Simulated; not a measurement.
# Yb4Au6Ga4, r2SCAN: a self-consistent calculation at fixed positions

Program: an electronic-structure code (development build), plane waves with its own PAW datasets. The cell is a known structure type with other elements put in, at an estimated volume. It was generated, and needn't be a real material.

## Input

Lengths are in Å, energies in eV and positions fractional. Keys for the starting density, mixing and convergence are left out.

```yaml
crystal:
  lattice:
    - [4.539576, 0.0, 0.0]
    - [-2.269788, 3.931392, 0.0]
    - [-2.269788, 1.310464, 14.882496]
  atoms:
    - { symbol: Yb, position: [0.42303, 0.57697, 0.26909] }
    - { symbol: Yb, position: [0.57697, 0.42303, 0.73091] }
    - { symbol: Yb, position: [0.5, 0.5, 0.5] }
    - { symbol: Yb, position: [0.0, 0.0, 0.0] }
    - { symbol: Au, position: [0.06424, 0.93576, 0.19272] }
    - { symbol: Au, position: [0.93576, 0.06424, 0.80728] }
    - { symbol: Au, position: [0.20272, 0.79728, 0.60816] }
    - { symbol: Au, position: [0.79728, 0.20272, 0.39184] }
    - { symbol: Au, position: [0.35619, 0.64381, 0.06857] }
    - { symbol: Au, position: [0.64381, 0.35619, 0.93143] }
    - { symbol: Ga, position: [0.12563, 0.87437, 0.37689] }
    - { symbol: Ga, position: [0.87437, 0.12563, 0.62311] }
    - { symbol: Ga, position: [0.29116, 0.70884, 0.87348] }
    - { symbol: Ga, position: [0.70884, 0.29116, 0.12652] }
kpoints:
  mp_grid: { grid: [5, 5, 2], shift: [0.0, 0.0, 0.5] }
magnetization:
  spin_polarized: false
scf:
  occupations: { method: fermi_dirac, width: 0.086 }
  lower_state_search: standard
hamiltonian:
  pseudopotentials: { kind: paw }
  xc: r2scan
basis:
  ecutwfc: 500
```

## Result

- Free energy: -149375.1619 eV per cell, -10669.6544 eV per atom (its zero depends on the PAW datasets)
- Energy extrapolated to zero smearing: -149374.9535 eV per cell
- Valence electrons: 262
- k-points at the start of the run: 15
- Spin: not polarised

Electrons near each atom are the smooth valence density's integral over a sphere (radii in Å: Yb 1.40, Au 1.40, Ga 1.40). The spheres may overlap, only waves up to 11 Å⁻¹ are summed, and the values aren't ionic charges.

| Atom | Electrons |
|---|---|
| Yb 1 | 22.11 |
| Yb 2 | 22.11 |
| Yb 3 | 22.08 |
| Yb 4 | 22.35 |
| Au 5 | 18.05 |
| Au 6 | 18.05 |
| Au 7 | 18.00 |
| Au 8 | 18.00 |
| Au 9 | 18.05 |
| Au 10 | 18.05 |
| Ga 11 | 12.16 |
| Ga 12 | 12.16 |
| Ga 13 | 12.00 |
| Ga 14 | 12.00 |

Long-wave Fourier components of the smooth valence density, as its integral over the cell times exp(-iG·r), in electrons:

| h k l | d, Å | Re | Im |
|---|---|---|---|
| 0 0 1 | 14.883 | 11.9 | 0.00 |
| 0 0 2 | 7.441 | 5.21 | 0.00 |
| 0 0 3 | 4.961 | 8.56 | 0.00 |
| 0 1 0 | 3.916 | -7.07 | 0.00 |
| 1 0 0 | 3.916 | -7.07 | 0.00 |
| 1 -1 -1 | 3.916 | -7.07 | 0.00 |
| 0 1 1 | 3.872 | 30.1 | 0.00 |
| 1 0 -1 | 3.872 | 30.1 | 0.00 |
| 1 -1 0 | 3.872 | 30.1 | 0.00 |
| 0 0 4 | 3.721 | 3.33 | 0.00 |
| 1 0 1 | 3.708 | -1.70 | 0.00 |
| 1 -1 -2 | 3.708 | -1.69 | 0.00 |
| 0 1 -1 | 3.708 | -1.70 | 0.00 |
| 1 0 -2 | 3.598 | 14.6 | 0.00 |

This state isn't known to be the ground state.
